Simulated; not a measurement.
# NiHf, r2SCAN: a self-consistent calculation at fixed positions

Program: an electronic-structure code (development build), plane waves with its own PAW datasets. The cell is a known structure type with other elements put in, at an estimated volume. It was generated, and needn't be a real material.

## Input

Lengths are in Å, energies in eV and positions fractional. Keys for the starting density, mixing and convergence are left out.

```yaml
crystal:
  lattice:
    - [3.131027, 0.0, 0.0]
    - [0.0, 3.131027, 0.0]
    - [0.0, 0.0, 3.131027]
  atoms:
    - { symbol: Ni, position: [0.5, 0.5, 0.5] }
    - { symbol: Hf, position: [0.0, 0.0, 0.0] }
kpoints:
  mp_grid: { grid: [6, 6, 6], shift: [0.5, 0.5, 0.5] }
magnetization:
  spin_polarized: false
scf:
  occupations: { method: fermi_dirac }
  lower_state_search: "off"
hamiltonian:
  pseudopotentials: { kind: paw }
  xc: r2scan
basis:
  ecutwfc: 500
```

## Result

- Free energy: -21579.1630 eV per cell, -10789.5815 eV per atom (its zero depends on the PAW datasets)
- Energy extrapolated to zero smearing: -21579.1399 eV per cell
- Valence electrons: 44
- k-points at the start of the run: 10
- Spin: not polarised

Electrons near each atom are the smooth valence density's integral over a sphere (radii in Å: Ni 1.38, Hf 1.40). The spheres may overlap, only waves up to 11 Å⁻¹ are summed, and the values aren't ionic charges.

| Atom | Electrons |
|---|---|
| Ni 1 | 18.04 |
| Hf 2 | 24.11 |

Long-wave Fourier components of the smooth valence density, as the integral over the cell of the density times exp(-iG·r), in electrons:

| h k l | d, Å | Re | Im |
|---|---|---|---|
| 0 0 1 | 3.131 | 3.92 | 0.00 |
| 0 1 0 | 3.131 | 3.92 | 0.00 |
| 1 0 0 | 3.131 | 3.92 | 0.00 |
| 0 1 1 | 2.214 | 24.9 | 0.00 |
| 0 1 -1 | 2.214 | 24.9 | 0.00 |
| 1 0 1 | 2.214 | 24.9 | 0.00 |
| 1 0 -1 | 2.214 | 24.9 | 0.00 |
| 1 1 0 | 2.214 | 24.9 | 0.00 |
| 1 -1 0 | 2.214 | 24.9 | 0.00 |
| 1 1 1 | 1.808 | 1.23 | 0.00 |
| 1 1 -1 | 1.808 | 1.23 | 0.00 |
| 1 -1 1 | 1.808 | 1.23 | 0.00 |
| 1 -1 -1 | 1.808 | 1.23 | 0.00 |
| 0 0 2 | 1.565 | 16.7 | 0.00 |

This state isn't known to be the ground state. Spin polarisation was switched off, and a magnetic state may lie much lower.
